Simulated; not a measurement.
# Bi4K2Be4, PBEsol: a self-consistent calculation at fixed positions

Program: an electronic-structure code (development build), plane waves with its own PAW datasets. The cell is a known structure type with other elements put in, at an estimated volume, with no exact symmetry. It was generated, and needn't be a real material.

## Input

Lengths are in Å, energies in eV and positions fractional. Keys for the starting density, mixing and convergence are left out.

```yaml
crystal:
  lattice:
    - [4.68164391, -0.08276724, 0.06757083]
    - [-0.08276724, 4.74127326, -0.13969256]
    - [0.16674097, -0.34471262, 11.64847373]
  atoms:
    - { symbol: Bi, position: [0.168819, 0.252821, 0.358271] }
    - { symbol: Bi, position: [0.815504, 0.754565, 0.65345] }
    - { symbol: K, position: [0.241086, 0.200005, 0.74418] }
    - { symbol: K, position: [0.762797, 0.730489, 0.238712] }
    - { symbol: Be, position: [0.280719, 0.234699, 0.117485] }
    - { symbol: Be, position: [0.684443, 0.728585, 0.886258] }
    - { symbol: Bi, position: [0.743387, 0.229339, 0.018941] }
    - { symbol: Bi, position: [0.274093, 0.829691, 0.984257] }
    - { symbol: Be, position: [0.740525, 0.229526, 0.491718] }
    - { symbol: Be, position: [0.279169, 0.765228, 0.484226] }
kpoints:
  mp_grid: { grid: [4, 4, 2], shift: [0.5, 0.0, 0.0] }
magnetization:
  spin_polarized: false
scf:
  occupations: { method: fermi_dirac }
  lower_state_search: "off"
hamiltonian:
  pseudopotentials: { kind: paw }
  xc: pbesol
basis:
  ecutwfc: 420
```

## Result

- Free energy: -52357.1561 eV per cell, -5235.7156 eV per atom (its zero depends on the PAW datasets)
- Energy extrapolated to zero smearing: -52357.1038 eV per cell
- Valence electrons: 86
- k-points at the start of the run: 16
- Spin: not polarised

Electrons near each atom are the smooth valence density's integral over a sphere (radii in Å: Bi 1.40, K 1.40, Be 1.31). The spheres may overlap, only waves up to 11 Å⁻¹ are summed, and the values aren't ionic charges.

| Atom | Electrons |
|---|---|
| Bi 1 | 12.94 |
| Bi 2 | 12.88 |
| K 3 | 7.89 |
| K 4 | 7.87 |
| Be 5 | 1.74 |
| Be 6 | 1.71 |
| Bi 7 | 13.00 |
| Bi 8 | 13.09 |
| Be 9 | 1.30 |
| Be 10 | 1.23 |

Long-wave Fourier components of the smooth valence density, as its integral over the cell times exp(-iG·r), in electrons:

| h k l | d, Å | Re | Im |
|---|---|---|---|
| 0 0 1 | 11.630 | 10.6 | 0.08 |
| 0 0 2 | 5.815 | 5.62 | -1.23 |
| 0 1 0 | 4.733 | 8.48 | -1.01 |
| 1 0 0 | 4.678 | 7.79 | 0.54 |
| 0 1 -1 | 4.476 | 14.6 | -3.31 |
| 1 0 1 | 4.382 | -9.71 | 0.05 |
| 1 0 -1 | 4.300 | -6.47 | 1.92 |
| 0 1 1 | 4.297 | -2.07 | 3.50 |
| 0 0 3 | 3.877 | 34.2 | -3.06 |
| 0 1 -2 | 3.780 | -8.67 | -2.55 |
| 1 0 2 | 3.694 | 14.3 | -0.69 |
| 1 0 -2 | 3.598 | -24.2 | -1.70 |
| 0 1 2 | 3.570 | 17.5 | -2.41 |
| 1 -1 0 | 3.385 | 9.56 | -3.55 |

This state isn't known to be the ground state.
